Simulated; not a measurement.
# S2NaMn, a composed functional: a self-consistent calculation at fixed positions

Program: an electronic-structure code (development build), plane waves with its own PAW datasets. The cell is a known structure type with other elements put in, then strained and with its atoms displaced. It was generated, and needn't be a real material.

## Input

Lengths are in Å, energies in eV and positions fractional. Keys for the starting density, mixing and convergence are left out.

```yaml
crystal:
  lattice:
    - [0.00091, 3.239868, -0.010604]
    - [3.180732, -1.619038, 0.004703]
    - [-0.642279, 1.63946, -6.021302]
  atoms:
    - { symbol: S, position: [0.191811, 0.739959, 0.213079], spin: 0.0 }
    - { symbol: S, position: [0.744009, 0.242882, 0.775593], spin: 0.0 }
    - { symbol: Na, position: [0.545943, 0.525501, 0.502542], spin: 0.0 }
    - { symbol: Mn, position: [0.996535, 0.980994, 0.002478], spin: 4.5 }
kpoints:
  mp_grid: { grid: [4, 3, 2], shift: [0, 0, 0] }
magnetization:
  spin_polarized: true
scf:
  occupations: { method: fermi_dirac, width: 0.0107 }
hamiltonian:
  pseudopotentials: { kind: paw }
  xc:
    exchange: pbe
    correlation: pbe
    exx: { coeff: 0.204, omega: 0.325 }
basis:
  ecutwfc: 420
```

## Result

The hybrid ran on the mesh above. Its free energy and density were then corrected to a 6×6×3 mesh, by adding the change that a PBE run showed between the two meshes.

- Free energy: -7192.2375 eV per cell, -1798.0594 eV per atom (its zero depends on the PAW datasets)
- Valence electrons: 36
- k-points at the start of the run: 14
- Spin: collinear
- Total spin moment of the cell: about 4.0 μB

Electrons near each atom are the smooth valence density's integral over a sphere (radii in Å: S 1.32, Na 1.40, Mn 1.40). The spheres may overlap, only waves up to 11 Å⁻¹ are summed, and the values aren't ionic charges. The spin moments are the program's own, from other spheres that don't overlap.

| Atom | Electrons | Spin moment, μB |
|---|---|---|
| S 1 | 5.67 | 0.02 |
| S 2 | 5.54 | 0.01 |
| Na 3 | 8.65 | 0.01 |
| Mn 4 | 14.68 | 3.40 |

Long-wave Fourier components of the smooth valence density, as its integral over the cell times exp(-iG·r), in electrons:

| h k l | d, Å | Re | Im |
|---|---|---|---|
| 0 0 1 | 6.016 | 7.19 | 0.01 |
| 0 1 0 | 3.163 | 3.80 | 2.36 |
| 0 0 2 | 3.008 | 12.0 | -0.90 |
| 0 1 -1 | 2.931 | 11.5 | 0.34 |
| 1 -1 1 | 2.838 | 1.76 | -0.50 |
| 1 0 0 | 2.833 | 4.51 | 2.23 |
| 1 0 1 | 2.779 | 11.7 | -2.95 |
| 1 -1 0 | 2.769 | 11.6 | -2.50 |
| 0 1 1 | 2.685 | 20.0 | 0.26 |
| 1 -1 2 | 2.403 | 17.4 | -1.47 |
| 1 0 -1 | 2.391 | 17.7 | -0.74 |
| 0 1 -2 | 2.305 | 1.53 | 2.06 |
| 1 0 2 | 2.296 | 1.52 | 1.35 |
| 1 -1 -1 | 2.283 | 2.57 | -0.08 |

This state isn't known to be the ground state.
